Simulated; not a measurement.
# PdBa2O3, PBE +U: a self-consistent calculation at fixed positions

Program: an electronic-structure code (development build), plane waves with its own PAW datasets. The cell is a known structure type with other elements put in, at an estimated volume. It was generated, and needn't be a real material.

## Input

Lengths are in Å, energies in eV and positions fractional. Keys for the starting density, mixing and convergence are left out.

```yaml
crystal:
  lattice:
    - [0.0, 4.090151, 0.0]
    - [3.630006, 0.0, 0.0]
    - [1.815003, 2.045075, -6.594754]
  atoms:
    - { symbol: Pd, position: [0.5, 0.0, 0.0] }
    - { symbol: Ba, position: [0.14752, 0.64752, 0.70496] }
    - { symbol: Ba, position: [0.85248, 0.35248, 0.29504] }
    - { symbol: O, position: [0.34021, 0.84021, 0.31958] }
    - { symbol: O, position: [0.65979, 0.15979, 0.68042] }
    - { symbol: O, position: [0.0, 0.0, 0.0] }
kpoints:
  mp_grid: { grid: [5, 5, 3], shift: [0.0, 0.5, 0.0] }
magnetization:
  spin_polarized: true
scf:
  occupations: { method: fermi_dirac }
hamiltonian:
  pseudopotentials: { kind: paw }
  xc: pbe
  hubbard:
    projectors: all-electron-ortho-atomic
    sites:
      - { species: Pd, l: d, u_eff: 3.14 }
      - { species: O, l: p, u_eff: 0.0 }
    v: [{ species: [Pd, O], l: [d, p], v: 1.44, r_cut: 2.454 }]
basis:
  ecutwfc: 420
```

## Result

- Free energy: -20577.9531 eV per cell, -3429.6589 eV per atom (its zero depends on the PAW datasets)
- Energy extrapolated to zero smearing: -20577.9511 eV per cell
- Valence electrons: 56
- k-points at the start of the run: 38
- Spin: collinear, with every site's spin moment under 0.01 μB

Electrons near each atom are the smooth valence density's integral over a sphere (radii in Å: Pd 1.40, Ba 1.40, O 0.95). The spheres may overlap, only waves up to 11 Å⁻¹ are summed, and the values aren't ionic charges.

| Atom | Electrons |
|---|---|
| Pd 1 | 17.48 |
| Ba 2 | 7.49 |
| Ba 3 | 7.49 |
| O 4 | 5.62 |
| O 5 | 5.62 |
| O 6 | 5.69 |

Long-wave Fourier components of the smooth valence density, as its integral over the cell times exp(-iG·r), in electrons:

| h k l | d, Å | Re | Im |
|---|---|---|---|
| 0 0 1 | 6.595 | 12.8 | 0.00 |
| 1 0 0 | 3.907 | -7.92 | 0.00 |
| 1 0 1 | 3.907 | -7.92 | 0.00 |
| 0 1 0 | 3.500 | 17.7 | 0.00 |
| 0 1 1 | 3.500 | 17.7 | 0.00 |
| 0 0 2 | 3.297 | 4.04 | 0.00 |
| 1 0 2 | 2.995 | -4.54 | 0.00 |
| 1 0 -1 | 2.995 | -4.54 | 0.00 |
| 0 1 2 | 2.799 | 12.2 | 0.00 |
| 0 1 -1 | 2.799 | 12.2 | 0.00 |
| 1 1 1 | 2.715 | -20.5 | 0.00 |
| 1 -1 0 | 2.715 | -20.5 | 0.00 |
| 1 1 0 | 2.510 | -1.22 | 0.00 |
| 1 1 2 | 2.510 | -1.22 | 0.00 |

This state isn't known to be the ground state.
